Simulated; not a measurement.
# Pd6NaSe8, PBE: a self-consistent calculation at fixed positions

Program: an electronic-structure code (development build), plane waves with its own PAW datasets. The cell is a known structure type with other elements put in, then strained and with its atoms displaced. It was generated, and needn't be a real material.

## Input

Lengths are in Å, energies in eV and positions fractional. Keys for the starting density, mixing and convergence are left out.

```yaml
crystal:
  lattice:
    - [4.701179, 2.722425, 3.823408]
    - [-4.694041, 2.722465, 3.814632]
    - [0.003604, -5.440919, 3.816211]
  atoms:
    - { symbol: Pd, position: [0.411195, 0.564189, 0.226087] }
    - { symbol: Pd, position: [0.236506, 0.426985, 0.563806] }
    - { symbol: Pd, position: [0.575006, 0.247933, 0.404839] }
    - { symbol: Pd, position: [0.594834, 0.437244, 0.77786] }
    - { symbol: Pd, position: [0.798625, 0.582085, 0.432446] }
    - { symbol: Pd, position: [0.443533, 0.741764, 0.582736] }
    - { symbol: Na, position: [0.019151, 0.009071, 0.992] }
    - { symbol: Se, position: [0.747144, 0.353094, 0.140629] }
    - { symbol: Se, position: [0.123852, 0.732918, 0.369509] }
    - { symbol: Se, position: [0.381286, 0.113553, 0.759068] }
    - { symbol: Se, position: [0.232208, 0.617175, 0.870617] }
    - { symbol: Se, position: [0.889965, 0.243119, 0.624248] }
    - { symbol: Se, position: [0.653039, 0.885986, 0.245294] }
    - { symbol: Se, position: [0.229315, 0.215716, 0.24549] }
    - { symbol: Se, position: [0.745327, 0.769941, 0.777468] }
kpoints:
  mp_grid: { grid: [3, 3, 3], shift: [0.5, 0.0, 0.5] }
magnetization:
  spin_polarized: false
scf:
  occupations: { method: fermi_dirac }
  lower_state_search: "off"
hamiltonian:
  pseudopotentials: { kind: paw }
  xc: pbe
basis:
  ecutwfc: 420
```

## Result

- Free energy: -87077.6271 eV per cell, -5805.1751 eV per atom (its zero depends on the PAW datasets)
- Energy extrapolated to zero smearing: -87077.4500 eV per cell
- Valence electrons: 245
- k-points at the start of the run: 14
- Spin: not polarised

Electrons near each atom are the smooth valence density's integral over a sphere (radii in Å: Pd 1.40, Na 1.40, Se 1.40). The spheres may overlap, only waves up to 11 Å⁻¹ are summed, and the values aren't ionic charges.

| Atom | Electrons |
|---|---|
| Pd 1 | 17.47 |
| Pd 2 | 17.64 |
| Pd 3 | 17.66 |
| Pd 4 | 17.48 |
| Pd 5 | 17.51 |
| Pd 6 | 17.59 |
| Na 7 | 8.39 |
| Se 8 | 15.22 |
| Se 9 | 15.15 |
| Se 10 | 14.90 |
| Se 11 | 15.04 |
| Se 12 | 14.98 |
| Se 13 | 14.90 |
| Se 14 | 14.99 |
| Se 15 | 15.08 |

Long-wave Fourier components of the smooth valence density, as its integral over the cell times exp(-iG·r), in electrons:

| h k l | d, Å | Re | Im |
|---|---|---|---|
| 0 0 1 | 6.646 | -40.8 | -2.38 |
| 1 0 0 | 6.643 | -37.3 | 1.86 |
| 0 1 0 | 6.633 | -44.8 | -1.19 |
| 0 1 -1 | 4.709 | 20.6 | 0.40 |
| 1 0 -1 | 4.709 | 4.86 | 3.19 |
| 1 -1 0 | 4.698 | 9.03 | 3.33 |
| 1 1 0 | 4.690 | 14.2 | 3.28 |
| 1 0 1 | 4.687 | 10.3 | -2.43 |
| 0 1 1 | 4.680 | 14.6 | -0.99 |
| 1 1 -1 | 3.846 | 5.72 | 1.65 |
| 1 -1 1 | 3.838 | 8.68 | -0.69 |
| 1 -1 -1 | 3.834 | 17.1 | -4.40 |
| 1 1 1 | 3.818 | 22.0 | -2.84 |
| 0 0 2 | 3.323 | -37.8 | 6.59 |

This state isn't known to be the ground state.
